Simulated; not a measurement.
# Lu4Si4Mn4, r2SCAN: a self-consistent calculation at fixed positions

Program: an electronic-structure code (development build), plane waves with its own PAW datasets. The cell is strained, with displaced atoms. It was generated, and needn't be a real material.

## Input

Lengths are in Å, energies in eV and positions fractional. Keys for the starting density, mixing and convergence are left out.

```yaml
crystal:
  lattice:
    - [6.784436, 0.294643, 0.057164]
    - [0.171169, 3.915218, -0.043515]
    - [0.065705, -0.086097, 7.270607]
  atoms:
    - { symbol: Lu, position: [0.994292, 0.272678, 0.678334] }
    - { symbol: Lu, position: [0.482203, 0.799142, 0.149836] }
    - { symbol: Lu, position: [0.525261, 0.219707, 0.814287] }
    - { symbol: Lu, position: [0.963061, 0.736891, 0.311187] }
    - { symbol: Si, position: [0.263355, 0.248127, 0.383451] }
    - { symbol: Si, position: [0.224193, 0.757719, 0.882433] }
    - { symbol: Si, position: [0.787619, 0.232458, 0.140293] }
    - { symbol: Si, position: [0.729104, 0.77846, 0.639626] }
    - { symbol: Mn, position: [0.136406, 0.275509, 0.051531] }
    - { symbol: Mn, position: [0.355581, 0.805731, 0.550372] }
    - { symbol: Mn, position: [0.641522, 0.196435, 0.442489] }
    - { symbol: Mn, position: [0.827764, 0.785108, 0.942338] }
kpoints:
  mp_grid: { grid: [3, 5, 3], shift: [0.5, 0.5, 0.5] }
magnetization:
  spin_polarized: false
scf:
  occupations: { method: fermi_dirac, width: 0.0105 }
  lower_state_search: "off"
hamiltonian:
  pseudopotentials: { kind: paw }
  xc: r2scan
basis:
  ecutwfc: 500
```

## Result

- Free energy: -77147.6660 eV per cell, -6428.9722 eV per atom (its zero depends on the PAW datasets)
- Energy extrapolated to zero smearing: -77147.6630 eV per cell
- Valence electrons: 176
- k-points at the start of the run: 23
- Spin: not polarised

Electrons near each atom are the smooth valence density's integral over a sphere (radii in Å: Lu 1.40, Si 1.40, Mn 1.40). The spheres may overlap, only waves up to 11 Å⁻¹ are summed, and the values aren't ionic charges.

| Atom | Electrons |
|---|---|
| Lu 1 | 23.11 |
| Lu 2 | 23.11 |
| Lu 3 | 23.22 |
| Lu 4 | 23.17 |
| Si 5 | 3.74 |
| Si 6 | 3.69 |
| Si 7 | 3.92 |
| Si 8 | 4.01 |
| Mn 9 | 14.78 |
| Mn 10 | 14.73 |
| Mn 11 | 14.80 |
| Mn 12 | 14.94 |

Long-wave Fourier components of the smooth valence density, as the integral over the cell of the density times exp(-iG·r), in electrons:

| h k l | d, Å | Re | Im |
|---|---|---|---|
| 0 0 1 | 7.268 | 3.91 | 1.88 |
| 1 0 0 | 6.764 | -1.31 | 8.74 |
| 1 0 1 | 4.999 | -9.43 | -3.32 |
| 1 0 -1 | 4.905 | -6.11 | 2.20 |
| 0 1 0 | 3.903 | 15.0 | -0.65 |
| 0 0 2 | 3.634 | -8.78 | -4.49 |
| 1 1 0 | 3.516 | -18.5 | 1.24 |
| 0 1 -1 | 3.474 | -46.0 | 5.12 |
| 0 1 1 | 3.405 | 45.3 | 3.46 |
| 2 0 0 | 3.382 | 51.4 | 6.08 |
| 1 -1 0 | 3.260 | -17.2 | 5.19 |
| 1 0 2 | 3.227 | -30.1 | -4.81 |
| 1 1 -1 | 3.180 | -25.7 | -5.90 |
| 1 0 -2 | 3.176 | 16.0 | -6.14 |

This state isn't known to be the ground state. Spin polarisation was switched off, and a magnetic state may lie much lower.
